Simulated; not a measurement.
# Cd13Ru, PBE: a self-consistent calculation at fixed positions

Program: an electronic-structure code (development build), plane waves with its own PAW datasets. The cell is a known structure type with other elements put in, at an estimated volume. It was generated, and needn't be a real material.

## Input

Lengths are in Å, energies in eV and positions fractional. Keys for the starting density, mixing and convergence are left out.

```yaml
crystal:
  lattice:
    - [4.340103, 4.462616, 4.735988]
    - [4.340103, -4.462616, 4.735988]
    - [3.540397, 0.0, -4.735988]
  atoms:
    - { symbol: Cd, position: [0.3755, 0.7805, 0.322] }
    - { symbol: Cd, position: [0.2195, 0.6245, 0.678] }
    - { symbol: Cd, position: [0.6245, 0.2195, 0.678] }
    - { symbol: Cd, position: [0.7805, 0.3755, 0.322] }
    - { symbol: Ru, position: [0.0, 0.0, 0.5] }
    - { symbol: Cd, position: [0.353, 0.0, 0.8] }
    - { symbol: Cd, position: [0.0, 0.647, 0.2] }
    - { symbol: Cd, position: [0.647, 0.0, 0.2] }
    - { symbol: Cd, position: [0.0, 0.353, 0.8] }
    - { symbol: Cd, position: [0.219, 0.219, 0.361] }
    - { symbol: Cd, position: [0.781, 0.781, 0.639] }
    - { symbol: Cd, position: [0.611, 0.611, 0.93] }
    - { symbol: Cd, position: [0.389, 0.389, 0.07] }
    - { symbol: Cd, position: [0.0, 0.0, 0.0] }
kpoints:
  mp_grid: { grid: [3, 3, 3], shift: [0.5, 0.5, 0.0] }
magnetization:
  spin_polarized: false
scf:
  occupations: { method: methfessel_paxton, width: 0.0888 }
  lower_state_search: "off"
hamiltonian:
  pseudopotentials: { kind: paw }
  xc: pbe
basis:
  ecutwfc: 420
```

## Result

- Free energy: -113185.8770 eV per cell, -8084.7055 eV per atom (its zero depends on the PAW datasets)
- Energy extrapolated to zero smearing: -113185.8770 eV per cell
- Valence electrons: 276
- k-points at the start of the run: 10
- Spin: not polarised

Electrons near each atom are the smooth valence density's integral over a sphere (radii in Å: Cd 1.40, Ru 1.40). The spheres may overlap, only waves up to 11 Å⁻¹ are summed, and the values aren't ionic charges.

| Atom | Electrons |
|---|---|
| Cd 1 | 18.63 |
| Cd 2 | 18.63 |
| Cd 3 | 18.63 |
| Cd 4 | 18.63 |
| Ru 5 | 14.79 |
| Cd 6 | 18.65 |
| Cd 7 | 18.65 |
| Cd 8 | 18.65 |
| Cd 9 | 18.65 |
| Cd 10 | 18.64 |
| Cd 11 | 18.64 |
| Cd 12 | 18.68 |
| Cd 13 | 18.68 |
| Cd 14 | 18.69 |

Long-wave Fourier components of the smooth valence density, as its integral over the cell times exp(-iG·r), in electrons:

| h k l | d, Å | Re | Im |
|---|---|---|---|
| 0 1 0 | 7.288 | 7.45 | 0.00 |
| 1 0 0 | 7.288 | 7.45 | 0.00 |
| 1 1 0 | 6.312 | 1.87 | 0.00 |
| 0 0 1 | 5.810 | 4.00 | 0.00 |
| 0 1 -1 | 4.801 | -11.4 | 0.00 |
| 1 0 -1 | 4.801 | -11.4 | 0.00 |
| 1 1 -1 | 4.736 | -4.88 | 0.00 |
| 1 -1 0 | 4.463 | 0.86 | 0.00 |
| 0 1 1 | 4.322 | -12.0 | 0.00 |
| 1 0 1 | 4.322 | -12.0 | 0.00 |
| 1 1 1 | 3.926 | 5.13 | 0.00 |
| 1 2 0 | 3.806 | -3.35 | 0.00 |
| 2 1 0 | 3.806 | -3.35 | 0.00 |
| 0 2 0 | 3.644 | -2.05 | 0.00 |

This state isn't known to be the ground state.
